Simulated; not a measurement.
# Mn4P4Li4, r2SCAN: a self-consistent calculation at fixed positions

Program: an electronic-structure code (development build), plane waves with its own PAW datasets. The cell is a slab in vacuum. It was generated, and needn't be a real material.

## Input

Lengths are in Å, energies in eV and positions fractional. Keys for the starting density, mixing and convergence are left out.

```yaml
crystal:
  lattice:
    - [4.135179, 0.0, 0.0]
    - [0.000753, 5.972316, 0.0]
    - [0.0, 0.0, 15.736332]
  atoms:
    - { symbol: Mn, position: [0.045349, 0.039564, 0.049609] }
    - { symbol: Mn, position: [0.036186, 0.952656, 0.325954] }
    - { symbol: Mn, position: [0.496167, 0.992333, 0.194053] }
    - { symbol: Mn, position: [0.534595, 0.991151, 0.461756] }
    - { symbol: P, position: [0.530653, 0.784703, 0.092802] }
    - { symbol: P, position: [0.490794, 0.812077, 0.338319] }
    - { symbol: P, position: [0.038887, 0.209752, 0.19958] }
    - { symbol: P, position: [0.002239, 0.252449, 0.453633] }
    - { symbol: Li, position: [0.977974, 0.501392, 0.055375] }
    - { symbol: Li, position: [0.018084, 0.500215, 0.32743] }
    - { symbol: Li, position: [0.505606, 0.519431, 0.210141] }
    - { symbol: Li, position: [0.501607, 0.443803, 0.461771] }
kpoints:
  mp_grid: { grid: [4, 3, 1], shift: [0.0, 0.0, 0.0] }
magnetization:
  spin_polarized: false
scf:
  occupations: { method: fermi_dirac, width: 0.061 }
  lower_state_search: "off"
hamiltonian:
  pseudopotentials: { kind: paw }
  xc: r2scan
basis:
  ecutwfc: 500
```

## Result

- Free energy: -19467.2247 eV per cell, -1622.2687 eV per atom (its zero depends on the PAW datasets)
- Energy extrapolated to zero smearing: -19467.1345 eV per cell
- Valence electrons: 92
- k-points at the start of the run: 7
- Spin: not polarised

Electrons near each atom are the smooth valence density's integral over a sphere (radii in Å: Mn 1.40, P 1.39, Li 1.40). The spheres may overlap, only waves up to 11 Å⁻¹ are summed, and the values aren't ionic charges.

| Atom | Electrons |
|---|---|
| Mn 1 | 14.01 |
| Mn 2 | 14.67 |
| Mn 3 | 14.82 |
| Mn 4 | 14.26 |
| P 5 | 4.77 |
| P 6 | 5.04 |
| P 7 | 4.57 |
| P 8 | 4.42 |
| Li 9 | 2.47 |
| Li 10 | 2.73 |
| Li 11 | 2.69 |
| Li 12 | 2.78 |

Long-wave Fourier components of the smooth valence density, as its integral over the cell times exp(-iG·r), in electrons:

| h k l | d, Å | Re | Im |
|---|---|---|---|
| 0 0 1 | 15.736 | -4.39 | -54.9 |
| 0 0 2 | 7.868 | 5.42 | 0.81 |
| 0 1 0 | 5.972 | 46.4 | 1.16 |
| 0 1 1 | 5.584 | 2.70 | -28.2 |
| 0 1 -1 | 5.584 | -4.95 | 27.1 |
| 0 0 3 | 5.245 | -2.72 | -17.4 |
| 0 1 2 | 4.757 | -1.04 | -5.91 |
| 0 1 -2 | 4.757 | 7.20 | -5.84 |
| 1 0 0 | 4.135 | -0.53 | -4.13 |
| 1 0 1 | 3.999 | 8.62 | -3.22 |
| 1 0 -1 | 3.999 | 16.0 | -4.46 |
| 0 1 3 | 3.941 | -1.94 | -1.28 |
| 0 1 -3 | 3.941 | 0.05 | 16.0 |
| 0 0 4 | 3.934 | 8.46 | -0.46 |

This state isn't known to be the ground state.
